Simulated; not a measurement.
# Ho4Ni4Sb4, r2SCAN: a self-consistent calculation at fixed positions

Program: an electronic-structure code (development build), plane waves with its own PAW datasets. The cell is strained, with displaced atoms. It was generated, and needn't be a real material.

## Input

Lengths are in Å, energies in eV and positions fractional. Keys for the starting density, mixing and convergence are left out.

```yaml
crystal:
  lattice:
    - [-3.168094, 6.329319, 3.130976]
    - [3.190199, -3.162772, 6.280282]
    - [3.206379, 3.182832, 0.00194]
  atoms:
    - { symbol: Ho, position: [0.251002, 0.368502, 0.831873] }
    - { symbol: Ho, position: [0.234124, 0.839418, 0.372757] }
    - { symbol: Ho, position: [0.78036, 0.09389, 0.64499] }
    - { symbol: Ho, position: [0.749092, 0.646052, 0.185505] }
    - { symbol: Ni, position: [0.110652, 0.193613, 0.502582] }
    - { symbol: Ni, position: [0.101062, 0.720062, 0.94865] }
    - { symbol: Ni, position: [0.660898, 0.939488, 0.181024] }
    - { symbol: Ni, position: [0.597621, 0.414961, 0.801638] }
    - { symbol: Sb, position: [0.996312, 0.003004, 0.964915] }
    - { symbol: Sb, position: [0.999385, 0.49227, 0.493311] }
    - { symbol: Sb, position: [0.531797, 0.761415, 0.675096] }
    - { symbol: Sb, position: [0.528027, 0.247373, 0.211032] }
kpoints:
  mp_grid: { grid: [3, 3, 4], shift: [0.5, 0.5, 0.5] }
magnetization:
  spin_polarized: false
scf:
  occupations: { method: fermi_dirac }
  lower_state_search: standard
hamiltonian:
  pseudopotentials: { kind: paw }
  xc: r2scan
basis:
  ecutwfc: 500
```

## Result

- Free energy: -94694.9598 eV per cell, -7891.2466 eV per atom (its zero depends on the PAW datasets)
- Energy extrapolated to zero smearing: -94694.1872 eV per cell
- Valence electrons: 216
- k-points at the start of the run: 18
- Spin: not polarised

Electrons near each atom are the smooth valence density's integral over a sphere (radii in Å: Ho 1.40, Ni 1.38, Sb 1.40). The spheres may overlap, only waves up to 11 Å⁻¹ are summed, and the values aren't ionic charges.

| Atom | Electrons |
|---|---|
| Ho 1 | 19.06 |
| Ho 2 | 19.04 |
| Ho 3 | 19.24 |
| Ho 4 | 19.19 |
| Ni 5 | 18.03 |
| Ni 6 | 17.88 |
| Ni 7 | 18.09 |
| Ni 8 | 17.98 |
| Sb 9 | 13.56 |
| Sb 10 | 13.29 |
| Sb 11 | 13.39 |
| Sb 12 | 13.43 |

Long-wave Fourier components of the smooth valence density, as its integral over the cell times exp(-iG·r), in electrons:

| h k l | d, Å | Re | Im |
|---|---|---|---|
| 0 1 0 | 7.589 | 6.65 | 4.16 |
| 1 0 0 | 7.290 | 9.60 | 8.45 |
| 1 -1 0 | 5.820 | 11.8 | 6.29 |
| 1 1 0 | 4.832 | 4.65 | 13.1 |
| 0 0 1 | 4.322 | 1.12 | 7.42 |
| 1 0 1 | 4.309 | 2.73 | 13.1 |
| 0 1 1 | 3.854 | 17.8 | -2.28 |
| 1 -1 1 | 3.831 | -6.02 | -9.90 |
| 0 2 0 | 3.795 | -13.4 | 10.1 |
| 1 1 1 | 3.668 | -0.77 | 62.9 |
| 0 1 -1 | 3.665 | -33.7 | 34.8 |
| 1 -2 0 | 3.653 | -21.8 | 64.4 |
| 2 0 0 | 3.645 | -14.1 | -60.5 |
| 2 -1 0 | 3.551 | -14.0 | 9.94 |

This state isn't known to be the ground state.
